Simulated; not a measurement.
# Sr4O6Cr2, r2SCAN: a self-consistent calculation at fixed positions

Program: an electronic-structure code (development build), plane waves with its own PAW datasets. The cell is a known structure type with other elements put in, at an estimated volume. It was generated, and needn't be a real material.

## Input

Lengths are in Å, energies in eV and positions fractional. Keys for the starting density, mixing and convergence are left out.

```yaml
crystal:
  lattice:
    - [4.99304082, 0.0, 0.0]
    - [4.07647878, -2.55779499, -11.17127776]
    - [4.07647878, 2.55779499, -11.17127776]
  atoms:
    - { symbol: Sr, position: [0.069, 0.364, 0.364] }
    - { symbol: Sr, position: [0.569, 0.864, 0.864] }
    - { symbol: Sr, position: [0.431, 0.136, 0.136] }
    - { symbol: Sr, position: [0.931, 0.636, 0.636] }
    - { symbol: O, position: [0.1715, 0.8285, 0.8285] }
    - { symbol: O, position: [0.6715, 0.3285, 0.3285] }
    - { symbol: O, position: [0.3285, 0.6715, 0.6715] }
    - { symbol: O, position: [0.8285, 0.1715, 0.1715] }
    - { symbol: Cr, position: [0.25, 0.75, 0.75], spin: 3.0 }
    - { symbol: Cr, position: [0.75, 0.25, 0.25], spin: -3.0 }
    - { symbol: O, position: [0.25, 0.25, 0.25] }
    - { symbol: O, position: [0.75, 0.75, 0.75] }
kpoints:
  mp_grid: { grid: [4, 4, 4], shift: [0.0, 0.0, 0.0] }
magnetization:
  spin_polarized: true
scf:
  occupations: { method: fermi_dirac }
hamiltonian:
  pseudopotentials: { kind: paw }
  xc: r2scan
basis:
  ecutwfc: 500
```

## Result

- Free energy: -24406.5183 eV per cell, -2033.8765 eV per atom (its zero depends on the PAW datasets)
- Energy extrapolated to zero smearing: -24406.4530 eV per cell
- Valence electrons: 104
- k-points at the start of the run: 24
- Spin: collinear
- Total spin moment of the cell: about 0.0 μB

Electrons near each atom are the smooth valence density's integral over a sphere (radii in Å: Sr 1.40, O 0.95, Cr 1.40). The spheres may overlap, only waves up to 11 Å⁻¹ are summed, and the values aren't ionic charges. The spin moments are the program's own, from other spheres that don't overlap.

| Atom | Electrons | Spin moment, μB |
|---|---|---|
| Sr 1 | 8.05 | 0.00 |
| Sr 2 | 8.05 | 0.00 |
| Sr 3 | 8.05 | 0.00 |
| Sr 4 | 8.05 | 0.00 |
| O 5 | 5.76 | 0.03 |
| O 6 | 5.76 | -0.03 |
| O 7 | 5.76 | 0.03 |
| O 8 | 5.76 | -0.03 |
| Cr 9 | 13.90 | 2.41 |
| Cr 10 | 13.90 | -2.41 |
| O 11 | 5.54 | -0.01 |
| O 12 | 5.54 | 0.01 |

Long-wave Fourier components of the smooth valence density, as its integral over the cell times exp(-iG·r), in electrons:

| h k l | d, Å | Re | Im |
|---|---|---|---|
| 0 1 1 | 11.171 | -57.2 | 0.00 |
| 0 2 2 | 5.586 | -2.13 | 0.00 |
| 0 3 3 | 3.724 | -0.71 | 0.00 |
| 1 1 0 | 3.555 | 10.5 | 0.00 |
| 1 0 1 | 3.555 | 10.5 | 0.00 |
| 1 2 1 | 3.491 | -9.74 | 0.00 |
| 1 1 2 | 3.491 | -9.74 | 0.00 |
| 1 0 -1 | 3.293 | -26.3 | 0.00 |
| 1 -1 0 | 3.293 | -26.3 | 0.00 |
| 1 3 2 | 3.146 | 17.2 | 0.00 |
| 1 2 3 | 3.146 | 17.2 | 0.00 |
| 1 -2 -1 | 2.871 | 19.7 | 0.00 |
| 1 -1 -2 | 2.871 | 19.7 | 0.00 |
| 0 4 4 | 2.793 | 29.1 | 0.00 |

This state isn't known to be the ground state.
